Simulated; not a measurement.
# Li8In8S16, a composed functional: a self-consistent calculation at fixed positions

Program: an electronic-structure code (development build), plane waves with its own PAW datasets. The cell is strained, with displaced atoms. It was generated, and needn't be a real material.

## Input

Lengths are in Å, energies in eV and positions fractional. Keys for the starting density, mixing and convergence are left out.

```yaml
crystal:
  lattice:
    - [6.566867, 0.06216, -8.150703]
    - [-0.019574, 6.764883, -0.068921]
    - [6.355261, -0.098961, 7.980524]
  atoms:
    - { symbol: Li, position: [0.089485, 0.069121, 0.496056] }
    - { symbol: Li, position: [0.592254, 0.099931, 0.00205] }
    - { symbol: Li, position: [0.241324, 0.578284, 0.350194] }
    - { symbol: Li, position: [0.728827, 0.592323, 0.825542] }
    - { symbol: Li, position: [0.229545, 0.95406, 0.843231] }
    - { symbol: Li, position: [0.749284, 0.91909, 0.330327] }
    - { symbol: Li, position: [0.097255, 0.434048, 0.975657] }
    - { symbol: Li, position: [0.599402, 0.410071, 0.479858] }
    - { symbol: In, position: [0.336601, 0.429593, 0.726104] }
    - { symbol: In, position: [0.858034, 0.437699, 0.223685] }
    - { symbol: In, position: [0.474775, 0.930087, 0.588789] }
    - { symbol: In, position: [0.965176, 0.925326, 0.10788] }
    - { symbol: In, position: [0.474046, 0.569041, 0.101197] }
    - { symbol: In, position: [0.968238, 0.543244, 0.598223] }
    - { symbol: In, position: [0.34581, 0.067598, 0.211018] }
    - { symbol: In, position: [0.832589, 0.091361, 0.7195] }
    - { symbol: S, position: [0.025842, 0.563384, 0.179295] }
    - { symbol: S, position: [0.538235, 0.591116, 0.652928] }
    - { symbol: S, position: [0.412002, 0.085607, 0.783484] }
    - { symbol: S, position: [0.905541, 0.088833, 0.289458] }
    - { symbol: S, position: [0.405357, 0.421551, 0.271457] }
    - { symbol: S, position: [0.925659, 0.418958, 0.771303] }
    - { symbol: S, position: [0.03068, 0.931894, 0.666746] }
    - { symbol: S, position: [0.525974, 0.892732, 0.142165] }
    - { symbol: S, position: [0.154818, 0.412742, 0.510187] }
    - { symbol: S, position: [0.666531, 0.441925, 0.011938] }
    - { symbol: S, position: [0.272598, 0.88515, 0.392078] }
    - { symbol: S, position: [0.790644, 0.951023, 0.927757] }
    - { symbol: S, position: [0.255686, 0.601649, 0.902318] }
    - { symbol: S, position: [0.778726, 0.58657, 0.400003] }
    - { symbol: S, position: [0.156959, 0.06704, 0.030584] }
    - { symbol: S, position: [0.655473, 0.096611, 0.523836] }
kpoints:
  mp_grid: { grid: [2, 3, 2], shift: [0.0, 0.0, 0.5] }
magnetization:
  spin_polarized: false
scf:
  occupations: { method: methfessel_paxton, width: 0.2018 }
  lower_state_search: "off"
hamiltonian:
  pseudopotentials: { kind: paw }
  xc: { exchange: slater, correlation: lyp }
basis:
  ecutwfc: 420
```

## Result

- Free energy: -58464.0162 eV per cell, -1827.0005 eV per atom (its zero depends on the PAW datasets)
- Energy extrapolated to zero smearing: -58464.0162 eV per cell
- Valence electrons: 224
- k-points at the start of the run: 6
- Spin: not polarised

Electrons near each atom are the smooth valence density's integral over a sphere (radii in Å: Li 1.40, In 1.40, S 1.32). The spheres may overlap, only waves up to 11 Å⁻¹ are summed, and the values aren't ionic charges.

| Atom | Electrons |
|---|---|
| Li 1 | 2.97 |
| Li 2 | 2.91 |
| Li 3 | 3.27 |
| Li 4 | 2.84 |
| Li 5 | 3.03 |
| Li 6 | 3.03 |
| Li 7 | 2.89 |
| Li 8 | 3.02 |
| In 9 | 11.49 |
| In 10 | 11.91 |
| In 11 | 11.57 |
| In 12 | 11.68 |
| In 13 | 11.72 |
| In 14 | 11.77 |
| In 15 | 11.60 |
| In 16 | 11.61 |
| S 17 | 5.52 |
| S 18 | 5.29 |
| S 19 | 5.30 |
| S 20 | 5.42 |
| S 21 | 5.39 |
| S 22 | 5.57 |
| S 23 | 5.27 |
| S 24 | 5.44 |
| S 25 | 5.27 |
| S 26 | 5.25 |
| S 27 | 5.27 |
| S 28 | 5.36 |
| S 29 | 5.26 |
| S 30 | 5.35 |
| S 31 | 5.32 |
| S 32 | 5.35 |

Long-wave Fourier components of the smooth valence density, as the integral over the cell of the density times exp(-iG·r), in electrons:

| h k l | d, Å | Re | Im |
|---|---|---|---|
| 1 0 0 | 10.214 | 2.51 | 0.59 |
| 0 0 1 | 9.955 | 0.03 | -2.46 |
| 1 0 -1 | 8.062 | -1.12 | -0.82 |
| 0 1 0 | 6.764 | -2.15 | -1.60 |
| 1 0 1 | 6.459 | -1.32 | -2.08 |
| 1 1 0 | 5.660 | -0.49 | -3.01 |
| 0 1 -1 | 5.640 | -2.66 | 2.07 |
| 1 -1 0 | 5.619 | -4.43 | 3.39 |
| 0 1 1 | 5.550 | 7.48 | 1.72 |
| 1 1 -1 | 5.234 | 36.7 | 1.01 |
| 1 -1 -1 | 5.131 | 41.1 | 0.37 |
| 2 0 0 | 5.107 | 17.3 | 40.6 |
| 2 0 -1 | 5.010 | -6.01 | 3.98 |
| 0 0 2 | 4.977 | -20.2 | -41.2 |

This state isn't known to be the ground state.
